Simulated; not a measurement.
# Y4Mo2Ga4C2, PBE: a self-consistent calculation at fixed positions

Program: an electronic-structure code (development build), plane waves with its own PAW datasets. The cell is a known structure type with other elements put in, at an estimated volume. It was generated, and needn't be a real material.

## Input

Lengths are in Å, energies in eV and positions fractional. Keys for the starting density, mixing and convergence are left out.

```yaml
crystal:
  lattice:
    - [7.002194, 0.0, 0.0]
    - [0.0, 7.002194, 0.0]
    - [0.0, 0.0, 4.226193]
  atoms:
    - { symbol: "Y", position: [0.17653, 0.67653, 0.5] }
    - { symbol: "Y", position: [0.32347, 0.17653, 0.5] }
    - { symbol: "Y", position: [0.82347, 0.32347, 0.5] }
    - { symbol: "Y", position: [0.67653, 0.82347, 0.5] }
    - { symbol: Mo, position: [0.0, 0.0, 0.0] }
    - { symbol: Mo, position: [0.5, 0.5, 0.0] }
    - { symbol: Ga, position: [0.62546, 0.12546, 0.0] }
    - { symbol: Ga, position: [0.87454, 0.62546, 0.0] }
    - { symbol: Ga, position: [0.37454, 0.87454, 0.0] }
    - { symbol: Ga, position: [0.12546, 0.37454, 0.0] }
    - { symbol: C, position: [0.0, 0.0, 0.5] }
    - { symbol: C, position: [0.5, 0.5, 0.5] }
kpoints:
  mp_grid: { grid: [3, 3, 4], shift: [0.0, 0.0, 0.5] }
magnetization:
  spin_polarized: false
scf:
  occupations: { method: fermi_dirac }
  lower_state_search: "off"
hamiltonian:
  pseudopotentials: { kind: paw }
  xc: pbe
basis:
  ecutwfc: 420
```

## Result

- Free energy: -40946.0823 eV per cell, -3412.1735 eV per atom (its zero depends on the PAW datasets)
- Energy extrapolated to zero smearing: -40945.9353 eV per cell
- Valence electrons: 132
- k-points at the start of the run: 6
- Spin: not polarised

Electrons near each atom are the smooth valence density's integral over a sphere (radii in Å: Y 1.40, Mo 1.40, Ga 1.40, C 1.06). The spheres may overlap, only waves up to 11 Å⁻¹ are summed, and the values aren't ionic charges.

| Atom | Electrons |
|---|---|
| Y 1 | 9.00 |
| Y 2 | 9.00 |
| Y 3 | 9.00 |
| Y 4 | 9.00 |
| Mo 5 | 12.70 |
| Mo 6 | 12.70 |
| Ga 7 | 12.32 |
| Ga 8 | 12.32 |
| Ga 9 | 12.32 |
| Ga 10 | 12.32 |
| C 11 | 3.75 |
| C 12 | 3.75 |

Long-wave Fourier components of the smooth valence density, as its integral over the cell times exp(-iG·r), in electrons:

| h k l | d, Å | Re | Im |
|---|---|---|---|
| 1 1 0 | 4.951 | 0.15 | 0.00 |
| 1 -1 0 | 4.951 | 0.15 | 0.00 |
| 0 0 1 | 4.226 | 27.6 | 0.00 |
| 0 2 0 | 3.501 | 8.00 | 0.00 |
| 2 0 0 | 3.501 | 8.00 | 0.00 |
| 1 1 1 | 3.215 | -2.87 | 0.00 |
| 1 1 -1 | 3.215 | -2.87 | 0.00 |
| 1 -1 1 | 3.215 | -2.87 | 0.00 |
| 1 -1 -1 | 3.215 | -2.87 | 0.00 |
| 1 2 0 | 3.131 | 10.7 | 0.00 |
| 1 -2 0 | 3.131 | -10.7 | 0.00 |
| 2 1 0 | 3.131 | -10.7 | 0.00 |
| 2 -1 0 | 3.131 | 10.7 | 0.00 |
| 0 2 1 | 2.696 | 20.3 | 0.00 |

This state isn't known to be the ground state.
